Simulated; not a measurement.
# Au28, r2SCAN: a self-consistent calculation at fixed positions

Program: an electronic-structure code (development build), plane waves with its own PAW datasets. The cell is a slab in vacuum. It was generated, and needn't be a real material.

## Input

Lengths are in Å, energies in eV and positions fractional. Keys for the starting density, mixing and convergence are left out.

```yaml
crystal:
  lattice:
    - [4.01277, 0.0, 0.0]
    - [-0.004178, -2.899644, 0.0]
    - [0.0, 0.0, 54.7560024]
  atoms:
    - { symbol: Au, position: [0.217767, 0.718021, 0.15523412] }
    - { symbol: Au, position: [0.778588, 0.40005, 0.17526464] }
    - { symbol: Au, position: [0.329645, 0.767837, 0.19719481] }
    - { symbol: Au, position: [0.759635, 0.366822, 0.22995696] }
    - { symbol: Au, position: [0.325414, 0.826688, 0.25925483] }
    - { symbol: Au, position: [0.767372, 0.514058, 0.27856189] }
    - { symbol: Au, position: [0.331157, 0.883375, 0.30870003] }
    - { symbol: Au, position: [0.7929, 0.172713, 0.33179371] }
    - { symbol: Au, position: [0.320021, 0.020708, 0.34834546] }
    - { symbol: Au, position: [0.748601, 0.3746, 0.38367096] }
    - { symbol: Au, position: [0.280304, 0.925962, 0.4053476] }
    - { symbol: Au, position: [0.850459, 0.388345, 0.43491077] }
    - { symbol: Au, position: [0.440636, 0.017062, 0.45757798] }
    - { symbol: Au, position: [0.870115, 0.38604, 0.48800405] }
    - { symbol: Au, position: [0.321473, 0.045704, 0.51564766] }
    - { symbol: Au, position: [0.934528, 0.611254, 0.5338247] }
    - { symbol: Au, position: [0.379662, 0.92601, 0.56389946] }
    - { symbol: Au, position: [0.95571, 0.424358, 0.59298908] }
    - { symbol: Au, position: [0.428454, 0.836325, 0.60650755] }
    - { symbol: Au, position: [0.980777, 0.504964, 0.64229211] }
    - { symbol: Au, position: [0.516255, 0.138703, 0.66678382] }
    - { symbol: Au, position: [0.893256, 0.588327, 0.685563] }
    - { symbol: Au, position: [0.408685, 0.058273, 0.71971593] }
    - { symbol: Au, position: [0.884361, 0.505695, 0.73562481] }
    - { symbol: Au, position: [0.524614, 0.174518, 0.76419741] }
    - { symbol: Au, position: [0.049092, 0.655833, 0.79248479] }
    - { symbol: Au, position: [0.514326, 0.984186, 0.81094253] }
    - { symbol: Au, position: [0.961625, 0.536804, 0.84476588] }
kpoints:
  mp_grid: { grid: [5, 6, 1], shift: [0.0, 0.5, 0.0] }
magnetization:
  spin_polarized: false
scf:
  occupations: { method: methfessel_paxton, width: 0.2423 }
  lower_state_search: "off"
hamiltonian:
  pseudopotentials: { kind: paw }
  xc: r2scan
efield:
  axis: 3
  dipole_correction: true
basis:
  ecutwfc: 500
```

## Result

- Free energy: -368552.0516 eV per cell, -13162.5733 eV per atom (its zero depends on the PAW datasets)
- Energy extrapolated to zero smearing: -368552.0542 eV per cell
- Valence electrons: 532
- k-points at the start of the run: 15
- Spin: not polarised

Electrons near each atom are the smooth valence density's integral over a sphere (radii in Å: Au 1.40). The spheres may overlap, only waves up to 11 Å⁻¹ are summed, and the values aren't ionic charges.

| Atom | Electrons |
|---|---|
| Au 1 | 18.30 |
| Au 2 | 18.37 |
| Au 3 | 18.24 |
| Au 4 | 17.90 |
| Au 5 | 18.27 |
| Au 6 | 18.30 |
| Au 7 | 18.55 |
| Au 8 | 18.78 |
| Au 9 | 18.91 |
| Au 10 | 17.98 |
| Au 11 | 18.00 |
| Au 12 | 18.15 |
| Au 13 | 18.12 |
| Au 14 | 18.04 |
| Au 15 | 18.44 |
| Au 16 | 18.43 |
| Au 17 | 18.21 |
| Au 18 | 18.29 |
| Au 19 | 18.39 |
| Au 20 | 18.16 |
| Au 21 | 18.43 |
| Au 22 | 18.50 |
| Au 23 | 18.21 |
| Au 24 | 18.36 |
| Au 25 | 18.26 |
| Au 26 | 18.18 |
| Au 27 | 18.17 |
| Au 28 | 17.70 |

Long-wave Fourier components of the smooth valence density, as its integral over the cell times exp(-iG·r), in electrons:

| h k l | d, Å | Re | Im |
|---|---|---|---|
| 0 0 1 | 54.756 | -184 | -1.73 |
| 0 0 2 | 27.378 | -118 | -7.16 |
| 0 0 3 | 18.252 | -29.8 | -1.31 |
| 0 0 4 | 13.689 | 22.9 | -1.88 |
| 0 0 5 | 10.951 | 38.2 | 15.9 |
| 0 0 6 | 9.126 | 37.1 | 4.43 |
| 0 0 7 | 7.822 | 8.24 | -10.8 |
| 0 0 8 | 6.845 | -30.8 | -12.0 |
| 0 0 9 | 6.084 | -27.9 | 0.79 |
| 0 0 10 | 5.476 | -7.52 | 3.95 |
| 0 0 11 | 4.978 | 4.40 | 24.2 |
| 0 0 12 | 4.563 | 42.8 | -13.7 |
| 0 0 13 | 4.212 | -10.1 | -0.21 |
| 1 0 0 | 4.013 | -6.36 | 5.86 |

This state isn't known to be the ground state.
